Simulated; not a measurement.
# CoMn, PBE: a self-consistent calculation at fixed positions

Program: an electronic-structure code (development build), plane waves with its own PAW datasets. The cell is a known structure type with other elements put in, at an estimated volume. It was generated, and needn't be a real material.

## Input

Lengths are in Å, energies in eV and positions fractional. Keys for the starting density, mixing and convergence are left out.

```yaml
crystal:
  lattice:
    - [3.73648276, 1.86824138, 1.86824138]
    - [1.86824138, 3.73648276, 1.86824138]
    - [1.86824138, 1.86824138, 3.73648276]
  atoms:
    - { symbol: Co, position: [0.0, 0.0, 0.0], spin: 1.82, spin_axis: [0.0, 0.0, 1.0] }
    - { symbol: Mn, position: [0.5, 0.5, 0.5], spin: 2.73, spin_axis: [0.86603, 0.0, -0.5] }
kpoints:
  mp_grid: { grid: [8, 8, 8], shift: [0.5, 0.5, 0.5] }
magnetization:
  noncollinear: true
  spin_orbit: false
scf:
  occupations: { method: fermi_dirac, width: 0.0794 }
hamiltonian:
  pseudopotentials: { kind: paw }
  xc: pbe
basis:
  ecutwfc: 420
```

## Result

The moments were held by a constraint that the input above leaves out: spin_locking {"lock_directions": true}.

- Free energy: -9024.3203 eV per cell, -4512.1602 eV per atom (its zero depends on the PAW datasets)
- Energy extrapolated to zero smearing: -9024.2753 eV per cell
- Valence electrons: 32
- k-points at the start of the run: 60
- Spin: spinor wavefunctions
- Total spin moment of the cell: about (1.9, 0.0, 0.1) μB

Electrons near each atom are the smooth valence density's integral over a sphere (radii in Å: Co 1.39, Mn 1.40). The spheres may overlap, only waves up to 11 Å⁻¹ are summed, and the values aren't ionic charges. The spin moments are the program's own, under a smooth weight round each atom that overlaps its neighbours', so an atom can show some of a neighbour's spin and they needn't add up to the total.

| Atom | Electrons | Spin moment (x, y, z), μB |
|---|---|---|
| Co 1 | 16.60 | 0.02, 0.00, 1.26 |
| Mn 2 | 14.50 | 1.82, 0.00, -1.05 |

Long-wave Fourier components of the smooth valence density, as its integral over the cell times exp(-iG·r), in electrons:

| h k l | d, Å | Re | Im |
|---|---|---|---|
| 1 1 1 | 4.314 | 2.15 | 0.00 |
| 0 1 0 | 2.253 | 2.14 | 0.00 |
| 1 0 0 | 2.253 | 2.14 | 0.00 |
| 0 0 1 | 2.253 | 2.14 | 0.00 |
| 0 1 1 | 2.157 | 18.1 | 0.00 |
| 1 0 1 | 2.157 | 18.1 | 0.00 |
| 1 1 0 | 2.157 | 18.1 | 0.00 |
| 2 2 2 | 2.157 | 18.2 | 0.00 |
| 1 2 1 | 1.868 | 15.9 | 0.00 |
| 2 1 1 | 1.868 | 15.9 | 0.00 |
| 1 1 2 | 1.868 | 15.9 | 0.00 |
| 2 2 1 | 1.714 | 1.95 | 0.00 |
| 1 2 2 | 1.714 | 1.95 | 0.00 |
| 2 1 2 | 1.714 | 1.95 | 0.00 |
